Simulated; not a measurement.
# Au4Tm2In2Ca2Ni2Ge2H2, PBE: a self-consistent calculation at fixed positions

Program: an electronic-structure code (development build), plane waves with its own PAW datasets. The cell is a stack of two films. It was generated, and needn't be a real material.

## Input

Lengths are in Å, energies in eV and positions fractional. Keys for the starting density, mixing and convergence are left out.

```yaml
crystal:
  lattice:
    - [5.341434, -0.010678, 0.001611]
    - [-2.654152, -8.102367, -0.044737]
    - [0.002239, 0.039372, 7.391904]
  atoms:
    - { symbol: Au, position: [0.898062, 0.323286, 0.23388] }
    - { symbol: Au, position: [0.180345, 0.880917, 0.482496] }
    - { symbol: Au, position: [0.263254, 0.06472, 0.093665] }
    - { symbol: Au, position: [0.539265, 0.592878, 0.338863] }
    - { symbol: Tm, position: [0.093042, 0.698284, 0.163278] }
    - { symbol: Tm, position: [0.340138, 0.235115, 0.413341] }
    - { symbol: In, position: [0.441066, 0.415115, 0.035767] }
    - { symbol: In, position: [0.689038, 0.947518, 0.295596] }
    - { symbol: Ca, position: [0.86282, 0.339223, 0.896043] }
    - { symbol: Ca, position: [0.653093, 0.948637, 0.601054] }
    - { symbol: Ni, position: [0.792465, 0.683616, 0.946906] }
    - { symbol: Ni, position: [0.296428, 0.686285, 0.937768] }
    - { symbol: Ge, position: [0.106873, 0.791292, 0.684948] }
    - { symbol: Ge, position: [0.462008, 0.499867, 0.80245] }
    - { symbol: H, position: [0.002569, 0.141853, 0.739312] }
    - { symbol: H, position: [0.515572, 0.147755, 0.757019] }
kpoints:
  mp_grid: { grid: [4, 3, 3], shift: [0.0, 0.0, 0.0] }
magnetization:
  spin_polarized: false
scf:
  occupations: { method: fermi_dirac, width: 0.0784 }
  lower_state_search: "off"
hamiltonian:
  pseudopotentials: { kind: paw }
  xc: pbe
basis:
  ecutwfc: 420
```

## Result

- Free energy: -113531.8508 eV per cell, -7095.7407 eV per atom (its zero depends on the PAW datasets)
- Energy extrapolated to zero smearing: -113531.5428 eV per cell
- Valence electrons: 234
- k-points at the start of the run: 19
- Spin: not polarised

Electrons near each atom are the smooth valence density's integral over a sphere (radii in Å: Au 1.40, Tm 1.40, In 1.40, Ca 1.40, Ni 1.38, Ge 1.40, H 0.66). The spheres may overlap, only waves up to 11 Å⁻¹ are summed, and the values aren't ionic charges.

| Atom | Electrons |
|---|---|
| Au 1 | 17.89 |
| Au 2 | 19.54 |
| Au 3 | 17.79 |
| Au 4 | 17.84 |
| Tm 5 | 21.66 |
| Tm 6 | 20.89 |
| In 7 | 12.47 |
| In 8 | 11.62 |
| Ca 9 | 8.70 |
| Ca 10 | 8.89 |
| Ni 11 | 17.93 |
| Ni 12 | 18.36 |
| Ge 13 | 15.97 |
| Ge 14 | 14.15 |
| H 15 | 0.60 |
| H 16 | 0.60 |

Long-wave Fourier components of the smooth valence density, as its integral over the cell times exp(-iG·r), in electrons:

| h k l | d, Å | Re | Im |
|---|---|---|---|
| 0 1 0 | 8.107 | -15.8 | 33.7 |
| 0 0 1 | 7.392 | 21.6 | -37.8 |
| 0 1 -1 | 5.492 | -18.1 | 18.2 |
| 0 1 1 | 5.433 | -55.2 | 9.69 |
| 1 0 0 | 5.079 | -7.16 | -36.2 |
| 1 -1 0 | 5.067 | 7.83 | -32.5 |
| 1 0 -1 | 4.192 | 13.8 | 8.60 |
| 1 -1 1 | 4.187 | -12.9 | 2.70 |
| 1 0 1 | 4.181 | 5.96 | -0.52 |
| 1 -1 -1 | 4.172 | -5.78 | -2.69 |
| 0 2 0 | 4.054 | -29.7 | -6.68 |
| 1 1 0 | 3.807 | 22.8 | 3.73 |
| 1 -2 0 | 3.792 | -28.0 | 1.81 |
| 0 0 2 | 3.696 | 7.97 | 19.3 |

This state isn't known to be the ground state.
